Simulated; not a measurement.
# Sb2Rb2Mn2, HSE06: a self-consistent calculation at fixed positions

Program: an electronic-structure code (development build), plane waves with its own PAW datasets. The cell is strained, with displaced atoms. It was generated, and needn't be a real material.

## Input

Lengths are in Å, energies in eV and positions fractional. Keys for the starting density, mixing and convergence are left out.

```yaml
crystal:
  lattice:
    - [4.666032, -0.039281, 0.041435]
    - [-0.039281, 4.56119, 0.009546]
    - [0.074104, 0.017073, 8.366782]
  atoms:
    - { symbol: Sb, position: [0.005631, 0.541001, 0.210071] }
    - { symbol: Sb, position: [0.433265, 0.024506, 0.832029] }
    - { symbol: Rb, position: [0.953724, 0.449187, 0.633078] }
    - { symbol: Rb, position: [0.479762, 0.037091, 0.319525] }
    - { symbol: Mn, position: [0.936914, 0.979781, 0.046272], spin: 4.5 }
    - { symbol: Mn, position: [0.453941, 0.594021, 0.004145], spin: 4.5 }
kpoints:
  mp_grid: { grid: [4, 4, 2], shift: [0, 0, 0] }
magnetization:
  spin_polarized: true
scf:
  occupations: { method: fermi_dirac }
hamiltonian:
  pseudopotentials: { kind: paw }
  xc: hse06
basis:
  ecutwfc: 420
```

## Result

- Free energy: -27314.8593 eV per cell, -4552.4765 eV per atom (its zero depends on the PAW datasets)
- Energy extrapolated to zero smearing: -27314.8592 eV per cell
- Valence electrons: 78
- k-points at the start of the run: 20
- Spin: collinear
- Total spin moment of the cell: about 0.0 μB

Electrons near each atom are the smooth valence density's integral over a sphere (radii in Å: Sb 1.40, Rb 1.40, Mn 1.40). The spheres may overlap, only waves up to 11 Å⁻¹ are summed, and the values aren't ionic charges. The spin moments are the program's own, from other spheres that don't overlap.

| Atom | Electrons | Spin moment, μB |
|---|---|---|
| Sb 1 | 13.41 | 0.00 |
| Sb 2 | 13.32 | -0.01 |
| Rb 3 | 7.48 | 0.00 |
| Rb 4 | 7.54 | -0.01 |
| Mn 5 | 14.06 | -4.18 |
| Mn 6 | 14.10 | 4.15 |

Long-wave Fourier components of the smooth valence density, as the integral over the cell of the density times exp(-iG·r), in electrons:

| h k l | d, Å | Re | Im |
|---|---|---|---|
| 0 0 1 | 8.366 | 29.4 | -7.09 |
| 1 0 0 | 4.665 | 0.38 | -3.00 |
| 0 1 0 | 4.561 | 2.40 | 6.43 |
| 0 0 2 | 4.183 | 2.00 | -4.30 |
| 1 0 1 | 4.106 | -1.48 | -15.6 |
| 1 0 -1 | 4.044 | -7.32 | 11.3 |
| 0 1 1 | 4.012 | 10.4 | 17.5 |
| 0 1 -1 | 3.997 | 0.49 | 1.88 |
| 1 -1 0 | 3.289 | -9.17 | 2.39 |
| 1 1 0 | 3.234 | -7.02 | 0.31 |
| 1 0 2 | 3.142 | 3.46 | -21.2 |
| 0 1 2 | 3.089 | 3.62 | 20.5 |
| 1 0 -2 | 3.087 | -10.1 | 26.5 |
| 0 1 -2 | 3.076 | -1.94 | -7.51 |

This state isn't known to be the ground state.
